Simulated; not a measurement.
# Cr2Ag2Se2, PBE with spin-orbit coupling: a self-consistent calculation at fixed positions

Program: an electronic-structure code (development build), plane waves with its own PAW datasets. The cell is a known structure type with other elements put in, at an estimated volume. It was generated, and needn't be a real material.

## Input

Lengths are in Å, energies in eV and positions fractional. Keys for the starting density, mixing and convergence are left out.

```yaml
crystal:
  lattice:
    - [4.070889, 0.0, 0.0]
    - [0.0, 4.03618, 0.0]
    - [0.0, 0.0, 6.257566]
  atoms:
    - { symbol: Cr, position: [0.25, 0.75, 0.105], spin: 3, spin_axis: [0.0, 0.0, 1.0] }
    - { symbol: Cr, position: [0.75, 0.25, 0.895], spin: 3, spin_axis: [0.0, 0.0, 1.0] }
    - { symbol: Ag, position: [0.25, 0.25, 0.449] }
    - { symbol: Ag, position: [0.75, 0.75, 0.551] }
    - { symbol: Se, position: [0.25, 0.25, 0.873] }
    - { symbol: Se, position: [0.75, 0.75, 0.127] }
kpoints:
  mp_grid: { grid: [5, 5, 3], shift: [0.0, 0.5, 0.0] }
magnetization:
  noncollinear: true
  spin_orbit: true
scf:
  occupations: { method: fermi_dirac }
hamiltonian:
  pseudopotentials: { kind: paw_fr }
  xc: pbe
basis:
  ecutwfc: 420
```

## Result

- Free energy: -32875.5271 eV per cell, -5479.2545 eV per atom (its zero depends on the PAW datasets)
- Energy extrapolated to zero smearing: -32875.4691 eV per cell
- Valence electrons: 98
- k-points at the start of the run: 18
- Spin: spinor wavefunctions
- Total spin moment of the cell: about (0.0, 0.0, 4.0) μB

Electrons near each atom are the smooth valence density's integral over a sphere (radii in Å: Cr 1.40, Ag 1.40, Se 1.40). The spheres may overlap, only waves up to 11 Å⁻¹ are summed, and the values aren't ionic charges. The spin moments are the program's own, under a smooth weight round each atom that overlaps its neighbours', so an atom can show some of a neighbour's spin and they needn't add up to the total.

| Atom | Electrons | Spin moment (x, y, z), μB |
|---|---|---|
| Cr 1 | 14.34 | 0.00, 0.00, 1.82 |
| Cr 2 | 14.34 | 0.00, 0.00, 1.82 |
| Ag 3 | 18.01 | 0.00, 0.00, -0.01 |
| Ag 4 | 18.01 | 0.00, 0.00, -0.01 |
| Se 5 | 15.91 | 0.00, 0.00, 0.09 |
| Se 6 | 15.91 | 0.00, 0.00, 0.09 |

Long-wave Fourier components of the smooth valence density, as its integral over the cell times exp(-iG·r), in electrons:

| h k l | d, Å | Re | Im |
|---|---|---|---|
| 0 0 1 | 6.258 | 7.49 | 0.00 |
| 1 0 1 | 3.412 | -4.45 | 0.00 |
| 1 0 -1 | 3.412 | 4.45 | 0.00 |
| 0 1 1 | 3.392 | 20.6 | 0.00 |
| 0 1 -1 | 3.392 | -20.6 | 0.00 |
| 0 0 2 | 3.129 | 25.1 | 0.00 |
| 1 1 0 | 2.866 | -27.1 | 0.00 |
| 1 -1 0 | 2.866 | 27.1 | 0.00 |
| 1 1 1 | 2.606 | 21.0 | 0.00 |
| 1 1 -1 | 2.606 | 21.0 | 0.00 |
| 1 -1 1 | 2.606 | -21.0 | 0.00 |
| 1 -1 -1 | 2.606 | -21.0 | 0.00 |
| 1 0 2 | 2.481 | 16.0 | 0.00 |
| 1 0 -2 | 2.481 | -16.0 | 0.00 |

This state isn't known to be the ground state.
